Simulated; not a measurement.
# In3Dy3Pt3, PBE: a self-consistent calculation at fixed positions

Program: an electronic-structure code (development build), plane waves with its own PAW datasets. The cell is strained, with displaced atoms. It was generated, and needn't be a real material.

## Input

Lengths are in Å, energies in eV and positions fractional. Keys for the starting density, mixing and convergence are left out.

```yaml
crystal:
  lattice:
    - [3.821263, 6.493717, 0.150133]
    - [-3.852482, 6.511741, 0.04854]
    - [0.051601, 0.05826, 3.864302]
  atoms:
    - { symbol: In, position: [0.225977, 0.76477, 0.962739] }
    - { symbol: In, position: [0.749444, 0.001709, 0.972426] }
    - { symbol: In, position: [0.009096, 0.256595, 0.997177] }
    - { symbol: Dy, position: [0.596077, 0.409182, 0.480245] }
    - { symbol: Dy, position: [0.40589, 0.013127, 0.498984] }
    - { symbol: Dy, position: [0.985952, 0.58368, 0.510642] }
    - { symbol: Pt, position: [0.341305, 0.318468, 0.995534] }
    - { symbol: Pt, position: [0.679909, 0.677038, 0.999312] }
    - { symbol: Pt, position: [0.016583, 0.976421, 0.511535] }
kpoints:
  mp_grid: { grid: [3, 3, 5], shift: [0.5, 0.5, 0.5] }
magnetization:
  spin_polarized: false
scf:
  occupations: { method: fermi_dirac }
  lower_state_search: "off"
hamiltonian:
  pseudopotentials: { kind: paw }
  xc: pbe
basis:
  ecutwfc: 420
```

## Result

- Free energy: -86175.4865 eV per cell, -9575.0541 eV per atom (its zero depends on the PAW datasets)
- Energy extrapolated to zero smearing: -86174.3259 eV per cell
- Valence electrons: 153
- k-points at the start of the run: 23
- Spin: not polarised

Electrons near each atom are the smooth valence density's integral over a sphere (radii in Å: In 1.40, Dy 1.40, Pt 1.40). The spheres may overlap, only waves up to 11 Å⁻¹ are summed, and the values aren't ionic charges.

| Atom | Electrons |
|---|---|
| In 1 | 11.74 |
| In 2 | 11.68 |
| In 3 | 11.63 |
| Dy 4 | 17.89 |
| Dy 5 | 17.97 |
| Dy 6 | 18.00 |
| Pt 7 | 17.04 |
| Pt 8 | 17.05 |
| Pt 9 | 17.26 |

Long-wave Fourier components of the smooth valence density, as the integral over the cell of the density times exp(-iG·r), in electrons:

| h k l | d, Å | Re | Im |
|---|---|---|---|
| 0 1 0 | 6.623 | 1.42 | -0.12 |
| 1 0 0 | 6.592 | 1.75 | 0.60 |
| 1 1 0 | 6.500 | -6.17 | 0.69 |
| 0 0 1 | 3.862 | -3.86 | 4.33 |
| 1 -1 0 | 3.836 | 12.2 | -20.7 |
| 1 2 0 | 3.782 | 12.5 | -4.71 |
| 2 1 0 | 3.765 | 11.3 | 5.12 |
| 1 0 1 | 3.389 | -3.61 | 4.00 |
| 1 1 1 | 3.365 | -10.1 | 2.06 |
| 0 1 -1 | 3.347 | -1.04 | -3.52 |
| 0 1 1 | 3.325 | -6.99 | 2.17 |
| 0 2 0 | 3.311 | 14.0 | 3.39 |
| 2 0 0 | 3.296 | 14.5 | -1.94 |
| 1 0 -1 | 3.278 | -6.69 | -2.95 |

This state isn't known to be the ground state. Spin polarisation was switched off, and a magnetic state may lie much lower.
